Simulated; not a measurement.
# Ni2SnV, PBE: a self-consistent calculation at fixed positions

Program: an electronic-structure code (development build), plane waves with its own PAW datasets. The cell is a known structure type with other elements put in, then strained and with its atoms displaced. It was generated, and needn't be a real material.

## Input

Lengths are in Å, energies in eV and positions fractional. Keys for the starting density, mixing and convergence are left out.

```yaml
crystal:
  lattice:
    - [-0.023246, 3.046697, 3.014219]
    - [3.034816, -0.011998, 3.002971]
    - [3.013101, 3.013734, 0.009717]
  atoms:
    - { symbol: Ni, position: [0.240234, 0.28077, 0.243371] }
    - { symbol: Ni, position: [0.795758, 0.73726, 0.754798] }
    - { symbol: Sn, position: [0.002336, 0.950287, 0.029195] }
    - { symbol: V, position: [0.523398, 0.490011, 0.449297] }
kpoints:
  mp_grid: { grid: [5, 5, 5], shift: [0.0, 0.0, 0.5] }
magnetization:
  spin_polarized: false
scf:
  occupations: { method: fermi_dirac }
  lower_state_search: "off"
hamiltonian:
  pseudopotentials: { kind: paw }
  xc: pbe
basis:
  ecutwfc: 420
```

## Result

- Free energy: -20616.0583 eV per cell, -5154.0146 eV per atom (its zero depends on the PAW datasets)
- Energy extrapolated to zero smearing: -20615.9903 eV per cell
- Valence electrons: 63
- k-points at the start of the run: 63
- Spin: not polarised

Electrons near each atom are the smooth valence density's integral over a sphere (radii in Å: Ni 1.38, Sn 1.40, V 1.40). The spheres may overlap, only waves up to 11 Å⁻¹ are summed, and the values aren't ionic charges.

| Atom | Electrons |
|---|---|
| Ni 1 | 17.94 |
| Ni 2 | 17.93 |
| Sn 3 | 12.65 |
| V 4 | 12.24 |

Long-wave Fourier components of the smooth valence density, as the integral over the cell of the density times exp(-iG·r), in electrons:

| h k l | d, Å | Re | Im |
|---|---|---|---|
| 1 0 0 | 3.519 | 5.15 | 0.65 |
| 0 1 0 | 3.501 | -4.42 | 2.49 |
| 1 1 1 | 3.483 | -1.94 | -0.75 |
| 0 0 1 | 3.468 | 1.35 | -4.57 |
| 1 0 1 | 3.036 | -10.4 | 2.72 |
| 0 1 1 | 3.035 | -11.3 | 5.65 |
| 1 1 0 | 3.004 | -10.8 | 6.35 |
| 1 -1 0 | 2.163 | 32.7 | -4.32 |
| 2 1 1 | 2.143 | 32.4 | -4.78 |
| 1 0 -1 | 2.135 | 32.7 | -4.37 |
| 1 2 1 | 2.135 | 32.4 | -0.72 |
| 1 1 2 | 2.131 | 32.4 | -0.66 |
| 0 1 -1 | 2.128 | 32.5 | -0.22 |
| 2 0 1 | 1.840 | -7.73 | 0.49 |

This state isn't known to be the ground state. Spin polarisation was switched off, and a magnetic state may lie much lower.
